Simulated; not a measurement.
# Ga2CaAl2, a composed functional: a self-consistent calculation at fixed positions

Program: an electronic-structure code (development build), plane waves with its own PAW datasets. The cell is a slab in vacuum. It was generated, and needn't be a real material.

## Input

Lengths are in Å, energies in eV and positions fractional. Keys for the starting density, mixing and convergence are left out.

```yaml
crystal:
  lattice:
    - [6.369257, 0.0, 0.0]
    - [1.608273, -3.958503, 0.0]
    - [0.0, 0.0, 20.17792562]
  atoms:
    - { symbol: Ga, position: [0.466688, 0.229937, 0.57874758] }
    - { symbol: Ga, position: [0.760071, 0.644541, 0.42125242] }
    - { symbol: Ca, position: [0.125231, 0.901758, 0.50473861] }
    - { symbol: Al, position: [0.578261, 0.144458, 0.44851391] }
    - { symbol: Al, position: [0.733475, 0.617776, 0.55152789] }
kpoints:
  mp_grid: { grid: [3, 5, 1], shift: [0.5, 0.5, 0.0] }
magnetization:
  spin_polarized: false
scf:
  occupations: { method: fermi_dirac, width: 0.0414 }
  lower_state_search: "off"
hamiltonian:
  pseudopotentials: { kind: paw }
  xc: { exchange: r2scan, correlation: pbe }
efield:
  axis: 3
  dipole_correction: true
basis:
  ecutwfc: 500
```

## Result

- Free energy: -10478.8697 eV per cell, -2095.7739 eV per atom (its zero depends on the PAW datasets)
- Energy extrapolated to zero smearing: -10478.8570 eV per cell
- Valence electrons: 42
- k-points at the start of the run: 8
- Spin: not polarised

Electrons near each atom are the smooth valence density's integral over a sphere (radii in Å: Ga 1.40, Ca 1.40, Al 1.40). The spheres may overlap, only waves up to 11 Å⁻¹ are summed, and the values aren't ionic charges.

| Atom | Electrons |
|---|---|
| Ga 1 | 11.82 |
| Ga 2 | 12.08 |
| Ca 3 | 8.27 |
| Al 4 | 2.18 |
| Al 5 | 1.89 |

Long-wave Fourier components of the smooth valence density, as its integral over the cell times exp(-iG·r), in electrons:

| h k l | d, Å | Re | Im |
|---|---|---|---|
| 0 0 1 | 20.178 | -37.9 | 0.29 |
| 0 0 2 | 10.089 | 27.1 | -0.56 |
| 0 0 3 | 6.726 | -13.0 | 0.76 |
| 1 0 0 | 5.901 | -6.85 | 6.38 |
| 1 0 1 | 5.664 | 11.9 | -10.1 |
| 1 0 -1 | 5.664 | -1.05 | -0.02 |
| 1 0 2 | 5.094 | -12.7 | 10.1 |
| 1 0 -2 | 5.094 | 9.57 | -7.13 |
| 0 0 4 | 5.045 | -0.26 | -0.91 |
| 1 0 3 | 4.436 | 9.44 | -6.65 |
| 1 0 -3 | 4.436 | -16.3 | 12.9 |
| 1 1 0 | 4.072 | -6.41 | 3.06 |
| 0 0 5 | 4.036 | 9.53 | 1.01 |
| 1 1 1 | 3.992 | -1.82 | -0.08 |

This state isn't known to be the ground state.
